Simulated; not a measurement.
# Se8Lu4Cu4, a composed functional: a self-consistent calculation at fixed positions

Program: an electronic-structure code (development build), plane waves with its own PAW datasets. The cell is a known structure type with other elements put in, at an estimated volume. It was generated, and needn't be a real material.

## Input

Lengths are in Å, energies in eV and positions fractional. Keys for the starting density, mixing and convergence are left out.

```yaml
crystal:
  lattice:
    - [13.503075, 0.0, 0.0]
    - [0.0, 4.01521, 0.0]
    - [0.0, 0.0, 6.409099]
  atoms:
    - { symbol: Se, position: [0.4614, 0.25, 0.7631] }
    - { symbol: Se, position: [0.0386, 0.75, 0.2631] }
    - { symbol: Se, position: [0.9614, 0.25, 0.7369] }
    - { symbol: Se, position: [0.5386, 0.75, 0.2369] }
    - { symbol: Se, position: [0.2904, 0.25, 0.2282] }
    - { symbol: Se, position: [0.2096, 0.75, 0.7282] }
    - { symbol: Se, position: [0.7904, 0.25, 0.2718] }
    - { symbol: Se, position: [0.7096, 0.75, 0.7718] }
    - { symbol: Lu, position: [0.13486, 0.25, 0.49455] }
    - { symbol: Lu, position: [0.36514, 0.75, 0.99455] }
    - { symbol: Lu, position: [0.63486, 0.25, 0.00545] }
    - { symbol: Lu, position: [0.86514, 0.75, 0.50545] }
    - { symbol: Cu, position: [0.4443, 0.25, 0.3944] }
    - { symbol: Cu, position: [0.0557, 0.75, 0.8944] }
    - { symbol: Cu, position: [0.9443, 0.25, 0.1056] }
    - { symbol: Cu, position: [0.5557, 0.75, 0.6056] }
kpoints:
  mp_grid: { grid: [2, 5, 3], shift: [0.0, 0.5, 0.5] }
magnetization:
  spin_polarized: false
scf:
  occupations: { method: cold, width: 0.0108 }
  lower_state_search: "off"
hamiltonian:
  pseudopotentials: { kind: paw }
  xc: { exchange: r2scan, correlation: pbesol }
basis:
  ecutwfc: 500
```

## Result

- Free energy: -129460.8048 eV per cell, -8091.3003 eV per atom (its zero depends on the PAW datasets)
- Energy extrapolated to zero smearing: -129460.8048 eV per cell
- Valence electrons: 304
- k-points at the start of the run: 12
- Spin: not polarised

Electrons near each atom are the smooth valence density's integral over a sphere (radii in Å: Se 1.40, Lu 1.40, Cu 1.40). The spheres may overlap, only waves up to 11 Å⁻¹ are summed, and the values aren't ionic charges.

| Atom | Electrons |
|---|---|
| Se 1 | 15.34 |
| Se 2 | 15.34 |
| Se 3 | 15.34 |
| Se 4 | 15.34 |
| Se 5 | 15.33 |
| Se 6 | 15.33 |
| Se 7 | 15.33 |
| Se 8 | 15.33 |
| Lu 9 | 22.89 |
| Lu 10 | 22.89 |
| Lu 11 | 22.89 |
| Lu 12 | 22.89 |
| Cu 13 | 18.57 |
| Cu 14 | 18.57 |
| Cu 15 | 18.57 |
| Cu 16 | 18.57 |

Long-wave Fourier components of the smooth valence density, as its integral over the cell times exp(-iG·r), in electrons:

| h k l | d, Å | Re | Im |
|---|---|---|---|
| 2 0 0 | 6.752 | 43.9 | 0.00 |
| 1 0 1 | 5.790 | -12.9 | 0.00 |
| 1 0 -1 | 5.790 | -12.9 | 0.00 |
| 2 0 1 | 4.648 | 24.9 | 0.00 |
| 2 0 -1 | 4.648 | -24.9 | 0.00 |
| 3 0 1 | 3.683 | 88.9 | 0.00 |
| 3 0 -1 | 3.683 | 88.9 | 0.00 |
| 2 1 0 | 3.451 | 11.9 | 0.00 |
| 2 -1 0 | 3.451 | -11.9 | 0.00 |
| 0 1 1 | 3.403 | -40.0 | 0.00 |
| 0 1 -1 | 3.403 | 40.0 | 0.00 |
| 4 0 0 | 3.376 | -9.11 | 0.00 |
| 1 1 1 | 3.300 | 63.4 | 0.00 |
| 1 1 -1 | 3.300 | 63.4 | 0.00 |

This state isn't known to be the ground state.
